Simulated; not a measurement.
# ScSi2, PBE: a self-consistent calculation at fixed positions

Program: an electronic-structure code (development build), plane waves with its own PAW datasets. The cell is strained, with displaced atoms. It was generated, and needn't be a real material.

## Input

Lengths are in Å, energies in eV and positions fractional. Keys for the starting density, mixing and convergence are left out.

```yaml
crystal:
  lattice:
    - [3.587947, -0.061631, -0.013423]
    - [-1.847348, 3.134109, 0.010358]
    - [-0.014218, 0.00446, 3.870983]
  atoms:
    - { symbol: Sc, position: [0.986459, 0.975217, 0.992936] }
    - { symbol: Si, position: [0.359968, 0.665355, 0.49851] }
    - { symbol: Si, position: [0.685961, 0.354673, 0.501107] }
kpoints:
  mp_grid: { grid: [6, 6, 5], shift: [0.5, 0.0, 0.0] }
magnetization:
  spin_polarized: false
scf:
  occupations: { method: fermi_dirac }
  lower_state_search: "off"
hamiltonian:
  pseudopotentials: { kind: paw }
  xc: pbe
basis:
  ecutwfc: 420
```

## Result

- Free energy: -3407.0480 eV per cell, -1135.6827 eV per atom (its zero depends on the PAW datasets)
- Energy extrapolated to zero smearing: -3407.0222 eV per cell
- Valence electrons: 19
- k-points at the start of the run: 90
- Spin: not polarised

Electrons near each atom are the smooth valence density's integral over a sphere (radii in Å: Sc 1.40, Si 1.40). The spheres may overlap, only waves up to 11 Å⁻¹ are summed, and the values aren't ionic charges.

| Atom | Electrons |
|---|---|
| Sc 1 | 9.81 |
| Si 2 | 4.44 |
| Si 3 | 4.44 |

Long-wave Fourier components of the smooth valence density, as its integral over the cell times exp(-iG·r), in electrons:

| h k l | d, Å | Re | Im |
|---|---|---|---|
| 0 0 1 | 3.871 | 3.81 | 0.34 |
| 1 -1 0 | 3.152 | 5.57 | -0.38 |
| 0 1 0 | 3.102 | 5.04 | 1.13 |
| 1 0 0 | 3.060 | 5.20 | 0.76 |
| 1 -1 -1 | 2.453 | 5.61 | -0.64 |
| 1 -1 1 | 2.435 | 5.59 | -0.17 |
| 0 1 1 | 2.423 | 5.65 | 0.98 |
| 0 1 -1 | 2.418 | 5.69 | 0.53 |
| 1 0 -1 | 2.406 | 5.61 | 0.13 |
| 1 0 1 | 2.394 | 5.51 | 0.59 |
| 0 0 2 | 1.935 | 3.90 | 0.33 |
| 1 -2 0 | 1.819 | 3.21 | -0.79 |
| 2 -1 0 | 1.793 | 3.18 | 0.11 |
| 1 1 0 | 1.765 | 2.95 | 0.85 |

This state isn't known to be the ground state.
